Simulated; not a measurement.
# Sn2P2O6H2, r2SCAN: a self-consistent calculation at fixed positions

Program: an electronic-structure code (development build), plane waves with its own PAW datasets. The cell is strained, with displaced atoms. It was generated, and needn't be a real material.

## Input

Lengths are in Å, energies in eV and positions fractional. Keys for the starting density, mixing and convergence are left out.

```yaml
crystal:
  lattice:
    - [4.640029, 0.059868, 3.95726]
    - [3.487896, -5.966497, -0.05969]
    - [2.413391, -0.015381, -3.98284]
  atoms:
    - { symbol: Sn, position: [0.744516, 0.26306, 0.826535] }
    - { symbol: Sn, position: [0.022949, 0.729531, 0.592836] }
    - { symbol: P, position: [0.354588, 0.273423, 0.251943] }
    - { symbol: P, position: [0.645705, 0.712652, 0.050672] }
    - { symbol: O, position: [0.591941, 0.163893, 0.176652] }
    - { symbol: O, position: [0.75341, 0.853461, 0.832655] }
    - { symbol: O, position: [0.145545, 0.432289, 0.967984] }
    - { symbol: O, position: [0.562561, 0.568302, 0.896048] }
    - { symbol: O, position: [0.411456, 0.372034, 0.488597] }
    - { symbol: O, position: [0.78734, 0.625424, 0.366918] }
    - { symbol: H, position: [0.266651, 0.137384, 0.375645] }
    - { symbol: H, position: [0.418557, 0.857508, 0.02651] }
kpoints:
  mp_grid: { grid: [4, 3, 4], shift: [0.5, 0.0, 0.5] }
magnetization:
  spin_polarized: false
scf:
  occupations: { method: methfessel_paxton, width: 0.0271 }
  lower_state_search: "off"
hamiltonian:
  pseudopotentials: { kind: paw }
  xc: r2scan
basis:
  ecutwfc: 500
```

## Result

- Free energy: -17041.9059 eV per cell, -1420.1588 eV per atom (its zero depends on the PAW datasets)
- Energy extrapolated to zero smearing: -17041.9059 eV per cell
- Valence electrons: 76
- k-points at the start of the run: 24
- Spin: not polarised

Electrons near each atom are the smooth valence density's integral over a sphere (radii in Å: Sn 1.40, P 1.39, O 0.95, H 0.66). The spheres may overlap, only waves up to 11 Å⁻¹ are summed, and the values aren't ionic charges.

| Atom | Electrons |
|---|---|
| Sn 1 | 12.25 |
| Sn 2 | 12.21 |
| P 3 | 9.38 |
| P 4 | 9.06 |
| O 5 | 5.99 |
| O 6 | 5.87 |
| O 7 | 6.01 |
| O 8 | 5.91 |
| O 9 | 5.99 |
| O 10 | 6.09 |
| H 11 | 0.88 |
| H 12 | 0.85 |

Long-wave Fourier components of the smooth valence density, as its integral over the cell times exp(-iG·r), in electrons:

| h k l | d, Å | Re | Im |
|---|---|---|---|
| 0 1 0 | 5.988 | -14.4 | -0.49 |
| 1 0 0 | 5.419 | -3.83 | 17.1 |
| 1 1 0 | 5.337 | -2.58 | 19.2 |
| 0 1 1 | 4.296 | -4.12 | -10.5 |
| 0 0 1 | 4.286 | 4.48 | 10.3 |
| 1 0 -1 | 3.974 | -0.56 | 0.17 |
| 1 1 1 | 3.399 | -0.54 | 1.33 |
| 1 -1 0 | 3.356 | 2.60 | -9.34 |
| 1 -1 -1 | 3.335 | -0.88 | 21.0 |
| 1 2 0 | 3.298 | 3.32 | -9.21 |
| 1 1 -1 | 3.287 | 3.34 | -19.9 |
| 0 2 1 | 3.019 | -3.73 | -3.88 |
| 2 1 0 | 3.009 | -0.57 | 10.5 |
| 0 1 -1 | 3.009 | 4.40 | -5.72 |

This state isn't known to be the ground state.
